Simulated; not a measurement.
# UGe2Co2, r2SCAN: a self-consistent calculation at fixed positions

Program: an electronic-structure code (development build), plane waves with its own PAW datasets. The cell is a known structure type with other elements put in, at an estimated volume. It was generated, and needn't be a real material.

## Input

Lengths are in Å, energies in eV and positions fractional. Keys for the starting density, mixing and convergence are left out.

```yaml
crystal:
  lattice:
    - [0.0, 4.14469683, 0.0]
    - [4.14469683, 0.0, 0.0]
    - [2.07234791, 2.07234791, -4.86950015]
  atoms:
    - { symbol: U, position: [0.0, 0.0, 0.0] }
    - { symbol: Ge, position: [0.375, 0.375, 0.25] }
    - { symbol: Ge, position: [0.625, 0.625, 0.75] }
    - { symbol: Co, position: [0.75, 0.25, 0.5] }
    - { symbol: Co, position: [0.25, 0.75, 0.5] }
kpoints:
  mp_grid: { grid: [5, 5, 4], shift: [0.5, 0.5, 0.0] }
magnetization:
  spin_polarized: false
scf:
  occupations: { method: fermi_dirac, width: 0.1001 }
  lower_state_search: standard
hamiltonian:
  pseudopotentials: { kind: paw }
  xc: r2scan
basis:
  ecutwfc: 500
```

## Result

- Free energy: -32968.6781 eV per cell, -6593.7356 eV per atom (its zero depends on the PAW datasets)
- Energy extrapolated to zero smearing: -32968.5281 eV per cell
- Valence electrons: 76
- k-points at the start of the run: 33
- Spin: not polarised

Electrons near each atom are the smooth valence density's integral over a sphere (radii in Å: U 1.40, Ge 1.40, Co 1.39). The spheres may overlap, only waves up to 11 Å⁻¹ are summed, and the values aren't ionic charges.

| Atom | Electrons |
|---|---|
| U 1 | 10.88 |
| Ge 2 | 13.38 |
| Ge 3 | 13.38 |
| Co 4 | 16.84 |
| Co 5 | 16.84 |

Long-wave Fourier components of the smooth valence density, as the integral over the cell of the density times exp(-iG·r), in electrons:

| h k l | d, Å | Re | Im |
|---|---|---|---|
| 0 0 1 | 4.870 | -20.6 | 0.00 |
| 1 0 0 | 3.814 | -7.93 | 0.00 |
| 0 1 0 | 3.814 | -7.93 | 0.00 |
| 0 1 1 | 3.814 | -7.93 | 0.00 |
| 1 0 1 | 3.814 | -7.93 | 0.00 |
| 1 1 1 | 2.931 | -0.79 | 0.00 |
| 1 -1 0 | 2.931 | -0.79 | 0.00 |
| 0 1 -1 | 2.556 | 16.4 | 0.00 |
| 1 0 -1 | 2.556 | 16.4 | 0.00 |
| 0 1 2 | 2.556 | 16.4 | 0.00 |
| 1 0 2 | 2.556 | 16.4 | 0.00 |
| 1 1 0 | 2.511 | 26.5 | 0.00 |
| 1 1 2 | 2.511 | 26.5 | 0.00 |
| 1 -1 1 | 2.511 | 26.5 | 0.00 |

This state isn't known to be the ground state. Spin polarisation was switched off, and a magnetic state may lie much lower.
